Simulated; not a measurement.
# AlB2Fe2, a composed functional: a self-consistent calculation at fixed positions

Program: an electronic-structure code (development build), plane waves with its own PAW datasets. The cell matches entry 1530233 of the Crystallography Open Database, at 0.977 times its volume per atom.

## Input

Lengths are in Å, energies in eV and positions fractional. Keys for the starting density, mixing and convergence are left out.

```yaml
crystal:
  lattice:
    - [2.900105, 0.0, 0.0]
    - [1.450053, -5.479741, 0.0]
    - [0.0, 0.0, -2.852481]
  atoms:
    - { symbol: Al, position: [0.0, 0.0, 0.0] }
    - { symbol: B, position: [0.22, 0.56, 0.0] }
    - { symbol: B, position: [0.78, 0.44, 0.0] }
    - { symbol: Fe, position: [0.352, 0.296, 0.5] }
    - { symbol: Fe, position: [0.648, 0.704, 0.5] }
kpoints:
  mp_grid: { grid: [5, 2, 5], shift: [0, 0, 0] }
magnetization:
  spin_polarized: false
scf:
  occupations: { method: fermi_dirac, width: 0.0129 }
hamiltonian:
  pseudopotentials: { kind: paw }
  xc:
    exchange: hjs_pbesol
    correlation: pbesol
    exx: { coeff: 0.183, omega: 0.167 }
basis:
  ecutwfc: 420
```

## Result

The hybrid ran on the mesh above. Its free energy and density were then corrected to a 6×4×6 mesh, by adding the change that a PBEsol run showed between the two meshes.

- Free energy: -9742.8956 eV per cell, -1948.5791 eV per atom (its zero depends on the PAW datasets)
- Valence electrons: 41
- k-points at the start of the run: 18
- Spin: not polarised

Electrons near each atom are the smooth valence density's integral over a sphere (radii in Å: Al 1.40, B 1.15, Fe 1.40). The spheres may overlap, only waves up to 11 Å⁻¹ are summed, and the values aren't ionic charges.

| Atom | Electrons |
|---|---|
| Al 1 | 2.46 |
| B 2 | 3.77 |
| B 3 | 3.77 |
| Fe 4 | 16.59 |
| Fe 5 | 16.59 |

Long-wave Fourier components of the smooth valence density, as its integral over the cell times exp(-iG·r), in electrons:

| h k l | d, Å | Re | Im |
|---|---|---|---|
| 0 1 0 | 5.480 | -10.7 | 0.00 |
| 0 0 1 | 2.853 | -19.4 | 0.00 |
| 1 0 0 | 2.804 | -12.4 | 0.00 |
| 1 1 0 | 2.804 | -12.4 | 0.00 |
| 0 2 0 | 2.740 | -16.1 | 0.00 |
| 0 1 1 | 2.530 | 4.07 | 0.00 |
| 0 1 -1 | 2.530 | 4.07 | 0.00 |
| 1 2 0 | 2.271 | 16.8 | 0.00 |
| 1 -1 0 | 2.271 | 16.8 | 0.00 |
| 1 0 1 | 2.000 | 10.1 | 0.00 |
| 1 0 -1 | 2.000 | 10.1 | 0.00 |
| 1 1 1 | 2.000 | 10.1 | 0.00 |
| 1 1 -1 | 2.000 | 10.1 | 0.00 |
| 0 2 1 | 1.976 | 14.5 | 0.00 |

This state isn't known to be the ground state.
